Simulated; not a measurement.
# LuH2, a composed functional: a self-consistent calculation at fixed positions

Program: an electronic-structure code (development build), plane waves with its own PAW datasets. The cell is disordered. It was generated, and needn't be a real material.

## Input

Lengths are in Å, energies in eV and positions fractional. Keys for the starting density, mixing and convergence are left out.

```yaml
crystal:
  lattice:
    - [3.200422, 0.243746, -0.056809]
    - [0.006136, 3.089287, 0.06848]
    - [0.707894, -0.410893, 3.426232]
  atoms:
    - { symbol: Lu, position: [0.184309, 0.072864, 0.097289] }
    - { symbol: H, position: [0.649579, 0.541317, 0.785644] }
    - { symbol: H, position: [0.311678, 0.468657, 0.609926] }
kpoints:
  mp_grid: { grid: [6, 6, 5], shift: [0.0, 0.0, 0.0] }
magnetization:
  spin_polarized: false
scf:
  occupations: { method: fermi_dirac, width: 0.1381 }
  lower_state_search: "off"
hamiltonian:
  pseudopotentials: { kind: paw }
  xc: { exchange: rpbe, correlation: none }
basis:
  ecutwfc: 420
```

## Result

- Free energy: -14658.7787 eV per cell, -4886.2596 eV per atom (its zero depends on the PAW datasets)
- Energy extrapolated to zero smearing: -14658.7331 eV per cell
- Valence electrons: 27
- k-points at the start of the run: 92
- Spin: not polarised

Electrons near each atom are the smooth valence density's integral over a sphere (radii in Å: Lu 1.40, H 0.66). The spheres may overlap, only waves up to 11 Å⁻¹ are summed, and the values aren't ionic charges.

| Atom | Electrons |
|---|---|
| Lu 1 | 22.97 |
| H 2 | 0.63 |
| H 3 | 0.68 |

Long-wave Fourier components of the smooth valence density, as its integral over the cell times exp(-iG·r), in electrons:

| h k l | d, Å | Re | Im |
|---|---|---|---|
| 0 0 1 | 3.448 | 14.8 | -9.37 |
| 1 0 0 | 3.147 | 6.35 | -16.3 |
| 0 1 0 | 3.062 | 14.1 | -7.63 |
| 1 0 1 | 2.570 | -3.13 | -15.1 |
| 0 1 -1 | 2.426 | 15.1 | 3.35 |
| 1 1 0 | 2.308 | -0.39 | -14.2 |
| 0 1 1 | 2.174 | 6.76 | -12.6 |
| 1 0 -1 | 2.138 | 11.6 | -6.06 |
| 1 -1 0 | 2.096 | 10.8 | -8.32 |
| 1 -1 1 | 1.972 | 3.08 | -11.8 |
| 1 1 1 | 1.965 | -7.38 | -10.1 |
| 1 1 -1 | 1.874 | 6.23 | -10.5 |
| 0 0 2 | 1.724 | 3.44 | -10.2 |
| 1 -1 -1 | 1.652 | 9.82 | -1.47 |

This state isn't known to be the ground state.
